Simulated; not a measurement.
# Br8Pa2, a composed functional +U: a self-consistent calculation at fixed positions

Program: an electronic-structure code (development build), plane waves with its own PAW datasets. The cell matches entry 1527192 of the Crystallography Open Database, at 0.996 times its volume per atom.

## Input

Lengths are in Å, energies in eV and positions fractional. Keys for the starting density, mixing and convergence are left out.

```yaml
crystal:
  lattice:
    - [-4.406376, 4.406376, 3.973428]
    - [4.406376, -4.406376, 3.973428]
    - [4.406376, 4.406376, -3.973428]
  atoms:
    - { symbol: Br, position: [0.361, 0.804, 0.557] }
    - { symbol: Br, position: [0.804, 0.747, 0.443] }
    - { symbol: Br, position: [0.747, 0.804, 0.943] }
    - { symbol: Br, position: [0.804, 0.361, 0.057] }
    - { symbol: Br, position: [0.639, 0.196, 0.443] }
    - { symbol: Br, position: [0.196, 0.639, 0.943] }
    - { symbol: Br, position: [0.253, 0.196, 0.057] }
    - { symbol: Br, position: [0.196, 0.253, 0.557] }
    - { symbol: Pa, position: [0.125, 0.875, 0.25] }
    - { symbol: Pa, position: [0.875, 0.125, 0.75] }
kpoints:
  mp_grid: { grid: [3, 3, 3], shift: [0.5, 0.5, 0.5] }
magnetization:
  spin_polarized: false
scf:
  occupations: { method: fermi_dirac }
  lower_state_search: "off"
hamiltonian:
  pseudopotentials: { kind: paw }
  xc: { exchange: slater, correlation: lda }
  hubbard:
    projectors: all-electron-ortho-atomic
    sites: [{ species: Pa, l: f, u_eff: 2.23 }]
basis:
  ecutwfc: 420
```

## Result

- Free energy: -48118.9056 eV per cell, -4811.8906 eV per atom (its zero depends on the PAW datasets)
- Energy extrapolated to zero smearing: -48118.6265 eV per cell
- Valence electrons: 82
- k-points at the start of the run: 6
- Spin: not polarised

Electrons near each atom are the smooth valence density's integral over a sphere (radii in Å: Br 1.40, Pa 1.40). The spheres may overlap, only waves up to 11 Å⁻¹ are summed, and the values aren't ionic charges.

| Atom | Electrons |
|---|---|
| Br 1 | 6.12 |
| Br 2 | 6.12 |
| Br 3 | 6.12 |
| Br 4 | 6.12 |
| Br 5 | 6.12 |
| Br 6 | 6.12 |
| Br 7 | 6.12 |
| Br 8 | 6.12 |
| Pa 9 | 9.63 |
| Pa 10 | 9.63 |

Eigenvalues of the Hubbard occupation matrices (for one spin):

- Pa 9 5f: 0.03 0.05 0.11 0.11 0.17 0.18 0.18
- Pa 10 5f: 0.03 0.05 0.11 0.11 0.17 0.18 0.18

Long-wave Fourier components of the smooth valence density, as its integral over the cell times exp(-iG·r), in electrons:

| h k l | d, Å | Re | Im |
|---|---|---|---|
| 0 1 0 | 5.902 | 13.5 | 0.00 |
| 0 1 -1 | 5.902 | -13.5 | 0.00 |
| 1 0 0 | 5.902 | 13.5 | 0.00 |
| 1 0 -1 | 5.902 | 13.5 | 0.00 |
| 1 -1 1 | 4.406 | -19.6 | 0.00 |
| 1 -1 -1 | 4.406 | 19.6 | 0.00 |
| 0 1 1 | 3.531 | -0.14 | 0.00 |
| 0 1 -2 | 3.531 | 0.14 | 0.00 |
| 1 0 1 | 3.531 | 0.14 | 0.00 |
| 1 0 -2 | 3.531 | 0.14 | 0.00 |
| 1 -2 0 | 3.531 | 0.14 | 0.00 |
| 1 -2 1 | 3.531 | 0.14 | 0.00 |
| 2 -1 0 | 3.531 | 0.14 | 0.00 |
| 2 -1 -1 | 3.531 | -0.14 | 0.00 |

A later search on this cell and these settings reached a lower state, so the state above isn't the ground state.
